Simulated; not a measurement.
# ZnCl2, a composed functional: a self-consistent calculation at fixed positions

Program: an electronic-structure code (development build), plane waves with its own PAW datasets. The cell matches entry 9009136 of the Crystallography Open Database, at 1.040 times its volume per atom.

## Input

Lengths are in Å, energies in eV and positions fractional. Keys for the starting density, mixing and convergence are left out.

```yaml
crystal:
  lattice:
    - [1.91167942, 1.10370867, 5.99911746]
    - [-1.91167942, 1.10370867, 5.99911746]
    - [0.0, -2.20741734, 5.99911746]
  atoms:
    - { symbol: Zn, position: [0.0, 0.0, 0.0] }
    - { symbol: Cl, position: [0.25, 0.25, 0.25] }
    - { symbol: Cl, position: [0.75, 0.75, 0.75] }
kpoints:
  mp_grid: { grid: [6, 6, 6], shift: [0.0, 0.0, 0.0] }
magnetization:
  spin_polarized: false
scf:
  occupations: { method: methfessel_paxton, width: 0.0873 }
  lower_state_search: "off"
hamiltonian:
  pseudopotentials: { kind: paw }
  xc: { exchange: slater, correlation: pbe }
basis:
  ecutwfc: 420
```

## Result

- Free energy: -5266.9335 eV per cell, -1755.6445 eV per atom (its zero depends on the PAW datasets)
- Energy extrapolated to zero smearing: -5266.9335 eV per cell
- Valence electrons: 26
- k-points at the start of the run: 32
- Spin: not polarised

Electrons near each atom are the smooth valence density's integral over a sphere (radii in Å: Zn 1.40, Cl 1.28). The spheres may overlap, only waves up to 11 Å⁻¹ are summed, and the values aren't ionic charges.

| Atom | Electrons |
|---|---|
| Zn 1 | 10.78 |
| Cl 2 | 6.04 |
| Cl 3 | 6.04 |

Long-wave Fourier components of the smooth valence density, as the integral over the cell of the density times exp(-iG·r), in electrons:

| h k l | d, Å | Re | Im |
|---|---|---|---|
| 1 1 1 | 5.999 | 10.6 | 0.00 |
| 0 0 1 | 3.256 | 8.63 | 0.00 |
| 0 1 0 | 3.256 | 8.63 | 0.00 |
| 1 0 0 | 3.256 | 8.63 | 0.00 |
| 0 1 1 | 3.107 | 1.26 | 0.00 |
| 1 0 1 | 3.107 | 1.26 | 0.00 |
| 1 1 0 | 3.107 | 1.26 | 0.00 |
| 2 2 2 | 3.000 | 1.51 | 0.00 |
| 1 1 2 | 2.667 | 13.5 | 0.00 |
| 1 2 1 | 2.667 | 13.5 | 0.00 |
| 2 1 1 | 2.667 | 13.5 | 0.00 |
| 1 2 2 | 2.437 | 7.30 | 0.00 |
| 2 1 2 | 2.437 | 7.30 | 0.00 |
| 2 2 1 | 2.437 | 7.30 | 0.00 |

This state isn't known to be the ground state.
